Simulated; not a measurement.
# Pd2H6Zr2, PBE +U: a self-consistent calculation at fixed positions

Program: an electronic-structure code (development build), plane waves with its own PAW datasets. The cell is a known structure type with other elements put in, at an estimated volume. It was generated, and needn't be a real material.

## Input

Lengths are in Å, energies in eV and positions fractional. Keys for the starting density, mixing and convergence are left out.

```yaml
crystal:
  lattice:
    - [3.47677221, 3.47677221, 0.0]
    - [0.0, 3.47677221, 3.47677221]
    - [3.47677221, 0.0, 3.47677221]
  atoms:
    - { symbol: Pd, position: [0.0, 0.0, 0.0], spin: 1.0 }
    - { symbol: Pd, position: [0.5, 0.5, 0.5], spin: 1.0 }
    - { symbol: H, position: [0.25, 0.75, 0.25] }
    - { symbol: H, position: [0.75, 0.25, 0.75] }
    - { symbol: H, position: [0.25, 0.25, 0.75] }
    - { symbol: H, position: [0.75, 0.75, 0.25] }
    - { symbol: H, position: [0.25, 0.75, 0.75] }
    - { symbol: H, position: [0.75, 0.25, 0.25] }
    - { symbol: Zr, position: [0.25, 0.25, 0.25] }
    - { symbol: Zr, position: [0.75, 0.75, 0.75] }
kpoints:
  mp_grid: { grid: [5, 5, 5], shift: [0.0, 0.0, 0.0] }
magnetization:
  spin_polarized: true
scf:
  occupations: { method: fermi_dirac }
  lower_state_search: "off"
hamiltonian:
  pseudopotentials: { kind: paw }
  xc: pbe
  hubbard:
    projectors: all-electron-ortho-atomic
    sites: [{ species: Pd, l: d, u_eff: 0.9 }]
basis:
  ecutwfc: 420
```

## Result

- Free energy: -22409.7107 eV per cell, -2240.9711 eV per atom (its zero depends on the PAW datasets)
- Energy extrapolated to zero smearing: -22409.6408 eV per cell
- Valence electrons: 66
- k-points at the start of the run: 10
- Spin: collinear, with every site's spin moment under 0.01 μB

Electrons near each atom are the smooth valence density's integral over a sphere (radii in Å: Pd 1.40, H 0.66, Zr 1.40). The spheres may overlap, only waves up to 11 Å⁻¹ are summed, and the values aren't ionic charges.

| Atom | Electrons |
|---|---|
| Pd 1 | 18.01 |
| Pd 2 | 18.01 |
| H 3 | 0.71 |
| H 4 | 0.71 |
| H 5 | 0.71 |
| H 6 | 0.71 |
| H 7 | 0.71 |
| H 8 | 0.71 |
| Zr 9 | 10.07 |
| Zr 10 | 10.07 |

Long-wave Fourier components of the smooth valence density, as its integral over the cell times exp(-iG·r), in electrons:

| h k l | d, Å | Re | Im |
|---|---|---|---|
| 0 1 1 | 3.477 | 13.4 | 0.00 |
| 1 0 1 | 3.477 | 13.4 | 0.00 |
| 1 1 0 | 3.477 | 13.4 | 0.00 |
| 0 1 -1 | 2.458 | 27.3 | 0.00 |
| 1 0 -1 | 2.458 | 27.3 | 0.00 |
| 1 1 2 | 2.458 | 27.3 | 0.00 |
| 1 2 1 | 2.458 | 27.3 | 0.00 |
| 1 -1 0 | 2.458 | 27.3 | 0.00 |
| 2 1 1 | 2.458 | 27.3 | 0.00 |
| 0 0 2 | 2.007 | 6.02 | 0.00 |
| 0 2 0 | 2.007 | 6.02 | 0.00 |
| 2 0 0 | 2.007 | 6.02 | 0.00 |
| 2 2 2 | 2.007 | 6.02 | 0.00 |
| 0 2 2 | 1.738 | 18.3 | 0.00 |

This state isn't known to be the ground state.
